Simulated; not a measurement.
# PtNa5O6, LDA: a self-consistent calculation at fixed positions

Program: an electronic-structure code (development build), plane waves with its own PAW datasets. The cell is a slab in vacuum. It was generated, and needn't be a real material.

## Input

Lengths are in Å, energies in eV and positions fractional. Keys for the starting density, mixing and convergence are left out.

```yaml
crystal:
  lattice:
    - [5.732777, 0.0, 0.0]
    - [0.999249, -5.739652, 0.0]
    - [0.0, 0.0, 16.347427]
  atoms:
    - { symbol: Pt, position: [0.001155, 0.016464, 0.012121] }
    - { symbol: Na, position: [0.192598, 0.993779, 0.204035] }
    - { symbol: Na, position: [0.082369, 0.495828, 0.110255] }
    - { symbol: Na, position: [0.658661, 0.248638, 0.154556] }
    - { symbol: Na, position: [0.783307, 0.721817, 0.256244] }
    - { symbol: Na, position: [0.583744, 0.739035, 0.070033] }
    - { symbol: O, position: [0.402652, 0.586635, 0.186154] }
    - { symbol: O, position: [0.822991, 0.337671, 0.028947] }
    - { symbol: O, position: [0.896309, 0.883283, 0.103679] }
    - { symbol: O, position: [0.465901, 0.138247, 0.274263] }
    - { symbol: O, position: [0.028292, 0.354107, 0.235006] }
    - { symbol: O, position: [0.275406, 0.109368, 0.073376] }
kpoints:
  mp_grid: { grid: [3, 3, 1], shift: [0.5, 0.5, 0.0] }
magnetization:
  spin_polarized: false
scf:
  occupations: { method: fermi_dirac }
  lower_state_search: "off"
hamiltonian:
  pseudopotentials: { kind: paw }
  xc: lda
basis:
  ecutwfc: 420
```

## Result

- Free energy: -22895.9653 eV per cell, -1907.9971 eV per atom (its zero depends on the PAW datasets)
- Energy extrapolated to zero smearing: -22895.7164 eV per cell
- Valence electrons: 99
- k-points at the start of the run: 5
- Spin: not polarised

Electrons near each atom are the smooth valence density's integral over a sphere (radii in Å: Pt 1.40, Na 1.40, O 0.95). The spheres may overlap, only waves up to 11 Å⁻¹ are summed, and the values aren't ionic charges.

| Atom | Electrons |
|---|---|
| Pt 1 | 17.13 |
| Na 2 | 8.51 |
| Na 3 | 8.53 |
| Na 4 | 8.41 |
| Na 5 | 8.18 |
| Na 6 | 8.37 |
| O 7 | 5.34 |
| O 8 | 5.47 |
| O 9 | 5.64 |
| O 10 | 5.24 |
| O 11 | 5.31 |
| O 12 | 5.45 |

Long-wave Fourier components of the smooth valence density, as its integral over the cell times exp(-iG·r), in electrons:

| h k l | d, Å | Re | Im |
|---|---|---|---|
| 0 0 1 | 16.347 | 57.4 | -60.1 |
| 0 0 2 | 8.174 | -0.22 | -45.1 |
| 0 1 0 | 5.740 | 14.1 | -4.51 |
| 1 0 0 | 5.648 | 16.7 | 4.23 |
| 0 0 3 | 5.449 | -0.86 | -8.01 |
| 0 1 1 | 5.416 | 10.4 | -4.45 |
| 0 1 -1 | 5.416 | 13.8 | -1.16 |
| 1 0 1 | 5.338 | 17.5 | 1.48 |
| 1 0 -1 | 5.338 | 16.6 | 5.23 |
| 0 1 2 | 4.697 | 10.9 | -0.61 |
| 0 1 -2 | 4.697 | 11.7 | -1.06 |
| 1 0 2 | 4.646 | 13.7 | -0.45 |
| 1 0 -2 | 4.646 | 15.2 | 9.17 |
| 1 1 0 | 4.423 | 2.48 | -10.2 |

This state isn't known to be the ground state.
